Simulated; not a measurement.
# Mo2Br4, r2SCAN: a self-consistent calculation at fixed positions

Program: an electronic-structure code (development build), plane waves with its own PAW datasets. The cell is a known structure type with other elements put in, at an estimated volume. It was generated, and needn't be a real material.

## Input

Lengths are in Å, energies in eV and positions fractional. Keys for the starting density, mixing and convergence are left out.

```yaml
crystal:
  lattice:
    - [2.26834733, 3.32723264, 0.0]
    - [2.26834733, -3.32723264, 0.0]
    - [0.0, 0.0, -12.09461304]
  atoms:
    - { symbol: Mo, position: [0.334, 0.666, 0.0] }
    - { symbol: Mo, position: [0.666, 0.334, 0.5] }
    - { symbol: Br, position: [0.056, 0.944, 0.868] }
    - { symbol: Br, position: [0.944, 0.056, 0.368] }
    - { symbol: Br, position: [0.389, 0.611, 0.632] }
    - { symbol: Br, position: [0.611, 0.389, 0.132] }
kpoints:
  mp_grid: { grid: [5, 5, 2], shift: [0.0, 0.0, 0.5] }
magnetization:
  spin_polarized: false
scf:
  occupations: { method: cold, width: 0.0185 }
  lower_state_search: "off"
hamiltonian:
  pseudopotentials: { kind: paw }
  xc: r2scan
basis:
  ecutwfc: 500
```

## Result

- Free energy: -21103.2651 eV per cell, -3517.2108 eV per atom (its zero depends on the PAW datasets)
- Energy extrapolated to zero smearing: -21103.2649 eV per cell
- Valence electrons: 56
- k-points at the start of the run: 9
- Spin: not polarised

Electrons near each atom are the smooth valence density's integral over a sphere (radii in Å: Mo 1.40, Br 1.40). The spheres may overlap, only waves up to 11 Å⁻¹ are summed, and the values aren't ionic charges.

| Atom | Electrons |
|---|---|
| Mo 1 | 12.32 |
| Mo 2 | 12.32 |
| Br 3 | 6.12 |
| Br 4 | 6.12 |
| Br 5 | 6.12 |
| Br 6 | 6.12 |

Long-wave Fourier components of the smooth valence density, as its integral over the cell times exp(-iG·r), in electrons:

| h k l | d, Å | Re | Im |
|---|---|---|---|
| 0 0 2 | 6.047 | 21.5 | 0.00 |
| 0 1 0 | 3.748 | -7.99 | 0.00 |
| 1 0 0 | 3.748 | -7.99 | 0.00 |
| 0 1 1 | 3.580 | -5.39 | 14.0 |
| 0 1 -1 | 3.580 | 5.39 | 14.0 |
| 1 0 1 | 3.580 | 5.39 | -14.0 |
| 1 0 -1 | 3.580 | -5.39 | -14.0 |
| 1 -1 0 | 3.327 | -2.04 | 0.00 |
| 1 -1 1 | 3.208 | -1.54 | 7.27 |
| 1 -1 -1 | 3.208 | 1.54 | 7.27 |
| 0 1 2 | 3.186 | -8.26 | 10.7 |
| 0 1 -2 | 3.186 | -8.26 | -10.7 |
| 1 0 2 | 3.186 | -8.26 | 10.7 |
| 1 0 -2 | 3.186 | -8.26 | -10.7 |

This state isn't known to be the ground state.
